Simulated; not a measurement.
# Ba2Br2F2, a composed functional: a self-consistent calculation at fixed positions

Program: an electronic-structure code (development build), plane waves with its own PAW datasets. The cell matches entry 9011174 of the Crystallography Open Database, at 0.976 times its volume per atom.

## Input

Lengths are in Å, energies in eV and positions fractional. Keys for the starting density, mixing and convergence are left out.

```yaml
crystal:
  lattice:
    - [4.470914, 0.0, 0.0]
    - [0.0, 4.470914, 0.0]
    - [0.0, 0.0, 7.379785]
  atoms:
    - { symbol: Ba, position: [0.25, 0.25, 0.1911] }
    - { symbol: Ba, position: [0.75, 0.75, 0.8089] }
    - { symbol: Br, position: [0.25, 0.25, 0.6497] }
    - { symbol: Br, position: [0.75, 0.75, 0.3503] }
    - { symbol: F, position: [0.75, 0.25, 0.0] }
    - { symbol: F, position: [0.25, 0.75, 0.0] }
kpoints:
  mp_grid: { grid: [4, 4, 3], shift: [0.5, 0.5, 0.5] }
magnetization:
  spin_polarized: false
scf:
  occupations: { method: gaussian, width: 0.0575 }
  lower_state_search: "off"
hamiltonian:
  pseudopotentials: { kind: paw }
  xc: { exchange: rpbe, correlation: pbe }
basis:
  ecutwfc: 420
```

## Result

- Free energy: -19130.9435 eV per cell, -3188.4906 eV per atom (its zero depends on the PAW datasets)
- Energy extrapolated to zero smearing: -19130.9435 eV per cell
- Valence electrons: 48
- k-points at the start of the run: 6
- Spin: not polarised

Electrons near each atom are the smooth valence density's integral over a sphere (radii in Å: Ba 1.40, Br 1.40, F 0.96). The spheres may overlap, only waves up to 11 Å⁻¹ are summed, and the values aren't ionic charges.

| Atom | Electrons |
|---|---|
| Ba 1 | 7.37 |
| Ba 2 | 7.37 |
| Br 3 | 6.16 |
| Br 4 | 6.16 |
| F 5 | 6.72 |
| F 6 | 6.72 |

Long-wave Fourier components of the smooth valence density, as its integral over the cell times exp(-iG·r), in electrons:

| h k l | d, Å | Re | Im |
|---|---|---|---|
| 0 0 1 | 7.380 | 12.2 | 0.00 |
| 0 1 1 | 3.824 | -2.48 | 0.00 |
| 0 1 -1 | 3.824 | 2.48 | 0.00 |
| 1 0 1 | 3.824 | -2.48 | 0.00 |
| 1 0 -1 | 3.824 | 2.48 | 0.00 |
| 0 0 2 | 3.690 | 2.69 | 0.00 |
| 1 1 0 | 3.161 | -2.57 | 0.00 |
| 1 -1 0 | 3.161 | 2.57 | 0.00 |
| 1 1 1 | 2.906 | 11.8 | 0.00 |
| 1 1 -1 | 2.906 | 11.8 | 0.00 |
| 1 -1 1 | 2.906 | -11.8 | 0.00 |
| 1 -1 -1 | 2.906 | -11.8 | 0.00 |
| 0 1 2 | 2.846 | -9.19 | 0.00 |
| 0 1 -2 | 2.846 | 9.19 | 0.00 |

This state isn't known to be the ground state.
